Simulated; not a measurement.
# Cs2Cl2O8, PBE: a self-consistent calculation at fixed positions

Program: an electronic-structure code (development build), plane waves with its own PAW datasets. The cell is strained, with displaced atoms. It was generated, and needn't be a real material.

## Input

Lengths are in Å, energies in eV and positions fractional. Keys for the starting density, mixing and convergence are left out.

```yaml
crystal:
  lattice:
    - [-4.302509, -0.044734, 4.069061]
    - [4.287325, -0.037279, 4.053877]
    - [0.007456, 7.571433, -0.082013]
  atoms:
    - { symbol: Cs, position: [0.006645, 0.995293, 0.502173] }
    - { symbol: Cs, position: [0.513418, 0.498017, 0.00933] }
    - { symbol: Cl, position: [0.990283, 0.000985, 0.993361] }
    - { symbol: Cl, position: [0.500708, 0.494844, 0.49541] }
    - { symbol: O, position: [0.024145, 0.246046, 0.136736] }
    - { symbol: O, position: [0.504864, 0.751519, 0.63259] }
    - { symbol: O, position: [0.228604, 0.481017, 0.377728] }
    - { symbol: O, position: [0.727075, 0.01003, 0.878043] }
    - { symbol: O, position: [0.259402, 0.013087, 0.867961] }
    - { symbol: O, position: [0.762735, 0.491212, 0.370827] }
    - { symbol: O, position: [0.001284, 0.735515, 0.14354] }
    - { symbol: O, position: [0.493817, 0.259759, 0.613887] }
kpoints:
  mp_grid: { grid: [3, 3, 3], shift: [0.0, 0.5, 0.5] }
magnetization:
  spin_polarized: false
scf:
  occupations: { method: fermi_dirac }
  lower_state_search: "off"
hamiltonian:
  pseudopotentials: { kind: paw }
  xc: pbe
basis:
  ecutwfc: 420
```

## Result

- Free energy: -18017.5076 eV per cell, -1501.4590 eV per atom (its zero depends on the PAW datasets)
- Energy extrapolated to zero smearing: -18017.4456 eV per cell
- Valence electrons: 80
- k-points at the start of the run: 14
- Spin: not polarised

Electrons near each atom are the smooth valence density's integral over a sphere (radii in Å: Cs 1.40, Cl 1.28, O 0.95). The spheres may overlap, only waves up to 11 Å⁻¹ are summed, and the values aren't ionic charges.

| Atom | Electrons |
|---|---|
| Cs 1 | 6.69 |
| Cs 2 | 6.69 |
| Cl 3 | 6.50 |
| Cl 4 | 6.85 |
| O 5 | 5.39 |
| O 6 | 5.38 |
| O 7 | 5.37 |
| O 8 | 5.40 |
| O 9 | 5.35 |
| O 10 | 5.37 |
| O 11 | 5.30 |
| O 12 | 5.52 |

Long-wave Fourier components of the smooth valence density, as its integral over the cell times exp(-iG·r), in electrons:

| h k l | d, Å | Re | Im |
|---|---|---|---|
| 0 0 1 | 7.570 | -0.95 | -1.05 |
| 1 0 0 | 5.912 | 0.06 | -0.35 |
| 0 1 0 | 5.891 | -0.62 | -1.85 |
| 1 0 -1 | 4.697 | 11.5 | 17.2 |
| 0 1 -1 | 4.681 | 13.8 | -15.7 |
| 1 0 1 | 4.623 | 11.2 | -15.5 |
| 0 1 1 | 4.618 | 12.9 | 16.1 |
| 1 -1 0 | 4.295 | 18.6 | -0.83 |
| 1 1 0 | 4.061 | 14.6 | -0.18 |
| 0 0 2 | 3.785 | 15.0 | 0.06 |
| 1 -1 -1 | 3.739 | 0.19 | 0.86 |
| 1 -1 1 | 3.733 | -0.87 | 0.65 |
| 1 1 -1 | 3.610 | -0.90 | -1.22 |
| 1 1 1 | 3.548 | 0.08 | 0.22 |

This state isn't known to be the ground state.
